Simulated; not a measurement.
# NiSe4SnCu2, r2SCAN with spin-orbit coupling: a self-consistent calculation at fixed positions

Program: an electronic-structure code (development build), plane waves with its own PAW datasets. The cell is a known structure type with other elements put in, then strained and with its atoms displaced. It was generated, and needn't be a real material.

## Input

Lengths are in Å, energies in eV and positions fractional. Keys for the starting density, mixing and convergence are left out.

```yaml
crystal:
  lattice:
    - [0.025296, 5.570442, 0.003808]
    - [5.552932, 0.025296, 0.053073]
    - [2.736138, 2.794067, -5.740055]
  atoms:
    - { symbol: Ni, position: [0.995859, 0.974741, 0.992435], spin: 2, spin_axis: [0.39394, 0.40228, -0.82643] }
    - { symbol: Se, position: [0.381458, 0.385355, 0.728409] }
    - { symbol: Se, position: [0.597548, 0.113207, 0.275422] }
    - { symbol: Se, position: [0.92205, 0.915653, 0.726377] }
    - { symbol: Se, position: [0.127126, 0.634005, 0.258683] }
    - { symbol: Sn, position: [0.49997, 0.487511, 0.991035] }
    - { symbol: Cu, position: [0.725597, 0.237547, 0.51897], spin: 1, spin_axis: [0.39394, 0.40228, -0.82643] }
    - { symbol: Cu, position: [0.261403, 0.764392, 0.496155], spin: 1, spin_axis: [0.39394, 0.40228, -0.82643] }
kpoints:
  mp_grid: { grid: [4, 4, 3], shift: [0.5, 0.0, 0.5] }
magnetization:
  noncollinear: true
  spin_orbit: true
scf:
  occupations: { method: cold, width: 0.0898 }
hamiltonian:
  pseudopotentials: { kind: paw_fr }
  xc: r2scan
basis:
  ecutwfc: 500
```

## Result

- Free energy: -47032.3683 eV per cell, -5879.0460 eV per atom (its zero depends on the PAW datasets)
- Energy extrapolated to zero smearing: -47032.3684 eV per cell
- Valence electrons: 134
- k-points at the start of the run: 48
- Spin: spinor wavefunctions
- Total spin moment of the cell: about (0.7, 0.7, -1.5) μB

Electrons near each atom are the smooth valence density's integral over a sphere (radii in Å: Ni 1.38, Se 1.40, Sn 1.40, Cu 1.40). The spheres may overlap, only waves up to 11 Å⁻¹ are summed, and the values aren't ionic charges. The spin moments are the program's own, under a smooth weight round each atom that overlaps its neighbours', so an atom can show some of a neighbour's spin and they needn't add up to the total.

| Atom | Electrons | Spin moment (x, y, z), μB |
|---|---|---|
| Ni 1 | 17.43 | 0.48, 0.48, -1.00 |
| Se 2 | 15.26 | 0.02, 0.02, -0.05 |
| Se 3 | 15.23 | 0.02, 0.02, -0.05 |
| Se 4 | 15.27 | 0.03, 0.03, -0.07 |
| Se 5 | 15.14 | 0.02, 0.02, -0.05 |
| Sn 6 | 12.29 | 0.00, 0.00, -0.01 |
| Cu 7 | 18.65 | 0.03, 0.03, -0.06 |
| Cu 8 | 18.82 | 0.03, 0.03, -0.07 |

Long-wave Fourier components of the smooth valence density, as its integral over the cell times exp(-iG·r), in electrons:

| h k l | d, Å | Re | Im |
|---|---|---|---|
| 0 0 1 | 5.768 | -13.9 | 2.97 |
| 0 1 0 | 5.040 | 10.5 | 0.81 |
| 1 0 0 | 5.019 | 1.53 | -4.53 |
| 1 0 1 | 5.014 | 7.98 | 3.62 |
| 0 1 1 | 4.966 | 6.30 | 3.26 |
| 1 1 1 | 3.950 | -6.81 | 9.28 |
| 1 -1 0 | 3.915 | -7.55 | -6.23 |
| 1 1 0 | 3.281 | 57.4 | 48.2 |
| 1 -1 1 | 3.258 | 50.5 | 44.2 |
| 1 1 2 | 3.238 | 48.0 | -41.3 |
| 1 -1 -1 | 3.221 | 52.6 | -45.6 |
| 0 1 -1 | 3.189 | -3.37 | 1.74 |
| 1 0 -1 | 3.166 | 11.0 | -2.58 |
| 1 0 2 | 3.163 | 4.11 | 2.14 |

This state isn't known to be the ground state.
